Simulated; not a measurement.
# Mo2Al2B2, a composed functional: a self-consistent calculation at fixed positions

Program: an electronic-structure code (development build), plane waves with its own PAW datasets. The cell is strained, with displaced atoms. It was generated, and needn't be a real material.

## Input

Lengths are in Å, energies in eV and positions fractional. Keys for the starting density, mixing and convergence are left out.

```yaml
crystal:
  lattice:
    - [3.189545, 0.00137, -0.003093]
    - [1.59179, -6.925811, -0.003992]
    - [0.002992, -0.001087, -3.014728]
  atoms:
    - { symbol: Mo, position: [0.411525, 0.180019, 0.738465] }
    - { symbol: Mo, position: [0.570255, 0.824902, 0.241691] }
    - { symbol: Al, position: [0.204239, 0.604643, 0.741657] }
    - { symbol: Al, position: [0.801322, 0.39654, 0.255335] }
    - { symbol: B, position: [0.969562, 0.06689, 0.260631] }
    - { symbol: B, position: [0.041081, 0.939111, 0.752954] }
kpoints:
  mp_grid: { grid: [6, 3, 6], shift: [0.0, 0.0, 0.0] }
magnetization:
  spin_polarized: false
scf:
  occupations: { method: gaussian, width: 0.0249 }
  lower_state_search: "off"
hamiltonian:
  pseudopotentials: { kind: paw }
  xc: { exchange: r2scan, correlation: pbe }
basis:
  ecutwfc: 500
```

## Result

- Free energy: -11330.7071 eV per cell, -1888.4512 eV per atom (its zero depends on the PAW datasets)
- Energy extrapolated to zero smearing: -11330.7069 eV per cell
- Valence electrons: 40
- k-points at the start of the run: 56
- Spin: not polarised

Electrons near each atom are the smooth valence density's integral over a sphere (radii in Å: Mo 1.40, Al 1.40, B 1.15). The spheres may overlap, only waves up to 11 Å⁻¹ are summed, and the values aren't ionic charges.

| Atom | Electrons |
|---|---|
| Mo 1 | 13.13 |
| Mo 2 | 13.11 |
| Al 3 | 2.61 |
| Al 4 | 2.64 |
| B 5 | 3.50 |
| B 6 | 3.50 |

Long-wave Fourier components of the smooth valence density, as the integral over the cell of the density times exp(-iG·r), in electrons:

| h k l | d, Å | Re | Im |
|---|---|---|---|
| 0 1 0 | 6.926 | 12.1 | -0.24 |
| 0 2 0 | 3.463 | -8.11 | 0.25 |
| 1 0 0 | 3.109 | -10.9 | -0.94 |
| 1 1 0 | 3.108 | -9.77 | -0.73 |
| 0 0 1 | 3.015 | -0.29 | -0.01 |
| 0 1 1 | 2.765 | 11.2 | 0.67 |
| 0 1 -1 | 2.764 | -11.3 | 1.03 |
| 1 -1 0 | 2.625 | 2.02 | 0.02 |
| 1 2 0 | 2.623 | 3.66 | -0.07 |
| 0 3 0 | 2.309 | -10.0 | 0.46 |
| 0 2 1 | 2.275 | 7.30 | 0.37 |
| 0 2 -1 | 2.273 | -7.18 | 0.79 |
| 1 0 1 | 2.166 | 4.95 | 0.55 |
| 1 1 1 | 2.166 | -5.80 | -0.57 |

This state isn't known to be the ground state.
